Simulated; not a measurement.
# K7EuB4, a composed functional: a self-consistent calculation at fixed positions

Program: an electronic-structure code (development build), plane waves with its own PAW datasets. The cell is a crystal's, with a point defect. It was generated, and needn't be a real material.

## Input

Lengths are in Å, energies in eV and positions fractional. Keys for the starting density, mixing and convergence are left out.

```yaml
crystal:
  lattice:
    - [-3.430052, 6.894963, 3.594432]
    - [3.349556, -3.538851, 7.291107]
    - [3.569253, 3.565375, -0.096586]
  atoms:
    - { symbol: K, position: [0.126747, 0.213846, 0.44569] }
    - { symbol: Eu, position: [0.115649, 0.683971, 0.927995] }
    - { symbol: K, position: [0.612727, 0.921734, 0.170992] }
    - { symbol: K, position: [0.6273, 0.442446, 0.650294] }
    - { symbol: K, position: [0.389739, 0.548364, 0.310245] }
    - { symbol: K, position: [0.351058, 0.058733, 0.843617] }
    - { symbol: K, position: [0.860053, 0.294906, 0.052638] }
    - { symbol: K, position: [0.889136, 0.787683, 0.538501] }
    - { symbol: B, position: [0.002938, 0.007496, 0.996083] }
    - { symbol: B, position: [0.009297, 0.482316, 0.505094] }
    - { symbol: B, position: [0.504471, 0.745962, 0.761423] }
    - { symbol: B, position: [0.493902, 0.241272, 0.252317] }
kpoints:
  mp_grid: { grid: [3, 2, 4], shift: [0.5, 0.5, 0.0] }
magnetization:
  spin_polarized: false
scf:
  occupations: { method: fermi_dirac }
  lower_state_search: standard
hamiltonian:
  pseudopotentials: { kind: paw }
  xc: { exchange: r2scan, correlation: pbe }
basis:
  ecutwfc: 500
```

## Result

- Free energy: -20180.4934 eV per cell, -1681.7078 eV per atom (its zero depends on the PAW datasets)
- Energy extrapolated to zero smearing: -20180.1837 eV per cell
- Valence electrons: 92
- k-points at the start of the run: 12
- Spin: not polarised

Electrons near each atom are the smooth valence density's integral over a sphere (radii in Å: K 1.40, Eu 1.40, B 1.15). The spheres may overlap, only waves up to 11 Å⁻¹ are summed, and the values aren't ionic charges.

| Atom | Electrons |
|---|---|
| K 1 | 7.91 |
| Eu 2 | 14.64 |
| K 3 | 7.88 |
| K 4 | 7.89 |
| K 5 | 7.91 |
| K 6 | 7.90 |
| K 7 | 7.91 |
| K 8 | 7.90 |
| B 9 | 2.19 |
| B 10 | 2.24 |
| B 11 | 2.19 |
| B 12 | 2.19 |

Long-wave Fourier components of the smooth valence density, as its integral over the cell times exp(-iG·r), in electrons:

| h k l | d, Å | Re | Im |
|---|---|---|---|
| 0 1 0 | 8.695 | -5.32 | 6.37 |
| 1 0 0 | 8.094 | 5.77 | -5.45 |
| 1 -1 0 | 6.337 | -5.09 | -3.85 |
| 1 1 0 | 5.583 | 1.02 | 4.54 |
| 0 0 1 | 4.844 | 5.80 | 1.90 |
| 1 0 1 | 4.784 | 6.29 | 0.25 |
| 0 2 0 | 4.348 | -6.93 | -3.94 |
| 1 -1 1 | 4.320 | -5.35 | -4.78 |
| 0 1 1 | 4.242 | 0.51 | 4.07 |
| 0 1 -1 | 4.222 | 13.5 | 6.18 |
| 1 1 1 | 4.075 | 8.03 | 5.29 |
| 1 -2 0 | 4.049 | 2.31 | 5.27 |
| 2 0 0 | 4.047 | 9.51 | -6.37 |
| 2 -1 0 | 3.860 | -7.56 | -1.30 |

This state isn't known to be the ground state.
